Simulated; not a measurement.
# F2Nb2Co2, a composed functional: a self-consistent calculation at fixed positions

Program: an electronic-structure code (development build), plane waves with its own PAW datasets. The cell is a known structure type with other elements put in, at an estimated volume. It was generated, and needn't be a real material.

## Input

Lengths are in Å, energies in eV and positions fractional. Keys for the starting density, mixing and convergence are left out.

```yaml
crystal:
  lattice:
    - [3.04957026, 0.0, 0.0]
    - [0.0, 3.04957026, 0.0]
    - [0.0, 0.0, 7.42159079]
  atoms:
    - { symbol: F, position: [0.0, 0.5, 0.35] }
    - { symbol: F, position: [0.5, 0.0, 0.65] }
    - { symbol: Nb, position: [0.0, 0.5, 0.669], spin: 1.0 }
    - { symbol: Nb, position: [0.5, 0.0, 0.331], spin: 1.0 }
    - { symbol: Co, position: [0.0, 0.5, 0.088], spin: 3.0 }
    - { symbol: Co, position: [0.5, 0.0, 0.912], spin: 3.0 }
kpoints:
  mp_grid: { grid: [6, 6, 3], shift: [0, 0, 0] }
magnetization:
  spin_polarized: true
scf:
  occupations: { method: fermi_dirac }
hamiltonian:
  pseudopotentials: { kind: paw }
  xc:
    exchange: pbe
    correlation: pbe
    exx: { coeff: 0.188, omega: 0.304 }
basis:
  ecutwfc: 420
```

## Result

- Free energy: -20967.0682 eV per cell, -3494.5114 eV per atom (its zero depends on the PAW datasets)
- Energy extrapolated to zero smearing: -20967.0132 eV per cell
- Valence electrons: 74
- k-points at the start of the run: 20
- Spin: collinear
- Total spin moment of the cell: about 4.0 μB

Electrons near each atom are the smooth valence density's integral over a sphere (radii in Å: F 0.96, Nb 1.40, Co 1.39). The spheres may overlap, only waves up to 11 Å⁻¹ are summed, and the values aren't ionic charges. The spin moments are the program's own, from other spheres that don't overlap.

| Atom | Electrons | Spin moment, μB |
|---|---|---|
| F 1 | 6.92 | 0.03 |
| F 2 | 6.92 | 0.03 |
| Nb 3 | 11.55 | 0.06 |
| Nb 4 | 11.55 | 0.06 |
| Co 5 | 16.86 | 1.86 |
| Co 6 | 16.86 | 1.86 |

Long-wave Fourier components of the smooth valence density, as its integral over the cell times exp(-iG·r), in electrons:

| h k l | d, Å | Re | Im |
|---|---|---|---|
| 0 0 1 | 7.422 | 8.42 | 0.00 |
| 0 0 2 | 3.711 | 0.21 | 0.00 |
| 0 1 1 | 2.821 | 0.00 | 9.94 |
| 0 1 -1 | 2.821 | 0.00 | -9.94 |
| 1 0 1 | 2.821 | 0.00 | -9.94 |
| 1 0 -1 | 2.821 | 0.00 | 9.94 |
| 0 0 3 | 2.474 | 17.4 | 0.00 |
| 0 1 2 | 2.356 | 0.00 | 19.1 |
| 0 1 -2 | 2.356 | 0.00 | -19.1 |
| 1 0 2 | 2.356 | 0.00 | -19.1 |
| 1 0 -2 | 2.356 | 0.00 | 19.1 |
| 1 1 0 | 2.156 | -37.2 | 0.00 |
| 1 -1 0 | 2.156 | -37.2 | 0.00 |
| 1 1 1 | 2.071 | -8.10 | 0.00 |

This state isn't known to be the ground state.
